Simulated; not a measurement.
# Pd2Cl4, r2SCAN with spin-orbit coupling: a self-consistent calculation at fixed positions

Program: an electronic-structure code (development build), plane waves with its own PAW datasets. The cell matches entry 1010447 of the Crystallography Open Database, at 1.006 times its volume per atom.

## Input

Lengths are in Å, energies in eV and positions fractional. Keys for the starting density, mixing and convergence are left out.

```yaml
crystal:
  lattice:
    - [3.817119, 0.0, 0.0]
    - [0.0, 3.346241, 0.0]
    - [0.0, 0.0, 11.020555]
  atoms:
    - { symbol: Pd, position: [0.0, 0.5, 0.0], spin: 1, spin_axis: [0.0, 0.0, 1.0] }
    - { symbol: Pd, position: [0.5, 0.0, 0.5], spin: 1, spin_axis: [0.0, 0.0, 1.0] }
    - { symbol: Cl, position: [0.173, 0.0, 0.132] }
    - { symbol: Cl, position: [0.327, 0.5, 0.632] }
    - { symbol: Cl, position: [0.673, 0.5, 0.368] }
    - { symbol: Cl, position: [0.827, 0.0, 0.868] }
kpoints:
  mp_grid: { grid: [5, 5, 2], shift: [0.0, 0.5, 0.5] }
magnetization:
  noncollinear: true
  spin_orbit: true
scf:
  occupations: { method: fermi_dirac, width: 0.0654 }
hamiltonian:
  pseudopotentials: { kind: paw_fr }
  xc: r2scan
basis:
  ecutwfc: 500
```

## Result

- Free energy: -18293.4231 eV per cell, -3048.9039 eV per atom (its zero depends on the PAW datasets)
- Energy extrapolated to zero smearing: -18293.4231 eV per cell
- Valence electrons: 64
- k-points at the start of the run: 9
- Spin: spinor wavefunctions, with every site's spin moment under 0.01 μB

Electrons near each atom are the smooth valence density's integral over a sphere (radii in Å: Pd 1.40, Cl 1.28). The spheres may overlap, only waves up to 11 Å⁻¹ are summed, and the values aren't ionic charges.

| Atom | Electrons |
|---|---|
| Pd 1 | 17.38 |
| Pd 2 | 17.38 |
| Cl 3 | 6.27 |
| Cl 4 | 6.27 |
| Cl 5 | 6.27 |
| Cl 6 | 6.27 |

Long-wave Fourier components of the smooth valence density, as its integral over the cell times exp(-iG·r), in electrons:

| h k l | d, Å | Re | Im |
|---|---|---|---|
| 0 0 2 | 5.510 | 29.1 | 0.00 |
| 1 0 1 | 3.607 | 31.4 | 0.00 |
| 1 0 -1 | 3.607 | 31.4 | 0.00 |
| 0 1 1 | 3.202 | -14.1 | 0.00 |
| 0 1 -1 | 3.202 | -14.1 | 0.00 |
| 1 0 2 | 3.138 | -12.7 | 0.00 |
| 1 0 -2 | 3.138 | 12.7 | 0.00 |
| 0 0 4 | 2.755 | 9.68 | 0.00 |
| 1 0 3 | 2.647 | 16.6 | 0.00 |
| 1 0 -3 | 2.647 | 16.6 | 0.00 |
| 1 1 0 | 2.516 | -15.0 | 0.00 |
| 1 -1 0 | 2.516 | -15.0 | 0.00 |
| 0 1 3 | 2.474 | -27.6 | 0.00 |
| 0 1 -3 | 2.474 | -27.6 | 0.00 |

This state isn't known to be the ground state.
